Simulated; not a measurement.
# NbPd3, a composed functional: a self-consistent calculation at fixed positions

Program: an electronic-structure code (development build), plane waves with its own PAW datasets. The cell is strained, with displaced atoms. It was generated, and needn't be a real material.

## Input

Lengths are in Å, energies in eV and positions fractional. Keys for the starting density, mixing and convergence are left out.

```yaml
crystal:
  lattice:
    - [-0.037562, 3.834734, -0.082388]
    - [3.810787, -0.037562, -0.016576]
    - [1.903451, 1.982274, -3.989925]
  atoms:
    - { symbol: Nb, position: [0.993354, 0.011359, 0.015622], spin: 1.0 }
    - { symbol: Pd, position: [0.83213, 0.246472, 0.537439], spin: 1.0 }
    - { symbol: Pd, position: [0.265868, 0.813418, 0.45636], spin: 1.0 }
    - { symbol: Pd, position: [0.515502, 0.564712, 0.982787], spin: 1.0 }
kpoints:
  mp_grid: { grid: [3, 3, 3], shift: [0, 0, 0] }
magnetization:
  spin_polarized: true
scf:
  occupations: { method: fermi_dirac }
hamiltonian:
  pseudopotentials: { kind: paw }
  xc:
    exchange: pbe
    correlation: pbe
    exx: { coeff: 0.386, omega: 0.271 }
basis:
  ecutwfc: 420
```

## Result

The hybrid ran on the mesh above. Its free energy and density were then corrected to a 5×5×5 mesh, by adding the change that a PBE run showed between the two meshes.

- Free energy: -25486.0443 eV per cell, -6371.5111 eV per atom (its zero depends on the PAW datasets)
- Valence electrons: 67
- k-points at the start of the run: 14
- Spin: collinear
- Total spin moment of the cell: about 0.6 μB

Electrons near each atom are the smooth valence density's integral over a sphere (radii in Å: Nb 1.40, Pd 1.40). The spheres may overlap, only waves up to 11 Å⁻¹ are summed, and the values aren't ionic charges. The spin moments are the program's own, from other spheres that don't overlap.

| Atom | Electrons | Spin moment, μB |
|---|---|---|
| Nb 1 | 11.36 | 0.26 |
| Pd 2 | 17.88 | 0.02 |
| Pd 3 | 17.83 | 0.00 |
| Pd 4 | 17.80 | 0.04 |

Long-wave Fourier components of the smooth valence density, as its integral over the cell times exp(-iG·r), in electrons:

| h k l | d, Å | Re | Im |
|---|---|---|---|
| 0 0 1 | 3.938 | -4.56 | 0.13 |
| 1 0 1 | 3.505 | -16.4 | 2.75 |
| 0 1 1 | 3.442 | -3.62 | 2.33 |
| 0 1 0 | 3.417 | 1.08 | 3.55 |
| 1 0 0 | 3.389 | -0.17 | -0.04 |
| 1 -1 0 | 2.729 | -3.36 | 6.32 |
| 1 1 1 | 2.675 | -2.67 | 4.58 |
| 1 -1 1 | 2.268 | 26.2 | 2.25 |
| 1 1 2 | 2.251 | 26.3 | -10.2 |
| 1 -1 -1 | 2.218 | 29.4 | 0.29 |
| 1 0 2 | 2.210 | 6.64 | -4.64 |
| 1 1 0 | 2.176 | 26.2 | -12.1 |
| 0 1 2 | 2.171 | -8.97 | 1.21 |
| 0 1 -1 | 2.152 | -10.2 | 5.74 |

This state isn't known to be the ground state.
